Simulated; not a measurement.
# Mo4, a composed functional: a self-consistent calculation at fixed positions

Program: an electronic-structure code (development build), plane waves with its own PAW datasets. The cell is a known structure type with other elements put in, then strained and with its atoms displaced. It was generated, and needn't be a real material.

## Input

Lengths are in Å, energies in eV and positions fractional. Keys for the starting density, mixing and convergence are left out.

```yaml
crystal:
  lattice:
    - [7.254458, 0.006297, 0.111172]
    - [0.006498, 7.515466, -0.027392]
    - [0.058524, -0.013975, 4.008154]
  atoms:
    - { symbol: Mo, position: [0.243756, 0.042894, 0.050653] }
    - { symbol: Mo, position: [0.258397, 0.508837, 0.95279] }
    - { symbol: Mo, position: [0.73901, 0.989715, 0.958796] }
    - { symbol: Mo, position: [0.757394, 0.464392, 0.057963] }
kpoints:
  mp_grid: { grid: [3, 3, 5], shift: [0.5, 0.5, 0.5] }
magnetization:
  spin_polarized: false
scf:
  occupations: { method: gaussian, width: 0.1738 }
  lower_state_search: "off"
hamiltonian:
  pseudopotentials: { kind: paw }
  xc: { exchange: r2scan, correlation: pbesol }
basis:
  ecutwfc: 500
```

## Result

- Free energy: -19870.7043 eV per cell, -4967.6761 eV per atom (its zero depends on the PAW datasets)
- Energy extrapolated to zero smearing: -19870.5990 eV per cell
- Valence electrons: 56
- k-points at the start of the run: 23
- Spin: not polarised

Electrons near each atom are the smooth valence density's integral over a sphere (radii in Å: Mo 1.40). The spheres may overlap, only waves up to 11 Å⁻¹ are summed, and the values aren't ionic charges.

| Atom | Electrons |
|---|---|
| Mo 1 | 11.89 |
| Mo 2 | 11.90 |
| Mo 3 | 11.89 |
| Mo 4 | 11.89 |

Long-wave Fourier components of the smooth valence density, as its integral over the cell times exp(-iG·r), in electrons:

| h k l | d, Å | Re | Im |
|---|---|---|---|
| 0 1 0 | 7.515 | -0.15 | -4.67 |
| 1 0 0 | 7.252 | -0.45 | -0.01 |
| 1 1 0 | 5.223 | -0.89 | 0.32 |
| 1 -1 0 | 5.214 | 0.33 | 0.94 |
| 0 0 1 | 4.007 | 36.6 | -1.18 |
| 0 2 0 | 3.758 | 34.4 | -0.58 |
| 2 0 0 | 3.626 | -35.4 | -0.16 |
| 1 0 1 | 3.552 | 0.37 | -0.59 |
| 0 1 -1 | 3.546 | 1.81 | -3.23 |
| 0 1 1 | 3.525 | -1.57 | -3.06 |
| 1 0 -1 | 3.463 | -1.01 | 0.46 |
| 1 2 0 | 3.339 | -10.2 | 0.32 |
| 1 -2 0 | 3.334 | 9.42 | 0.37 |
| 2 1 0 | 3.268 | 0.15 | -0.19 |

This state isn't known to be the ground state.
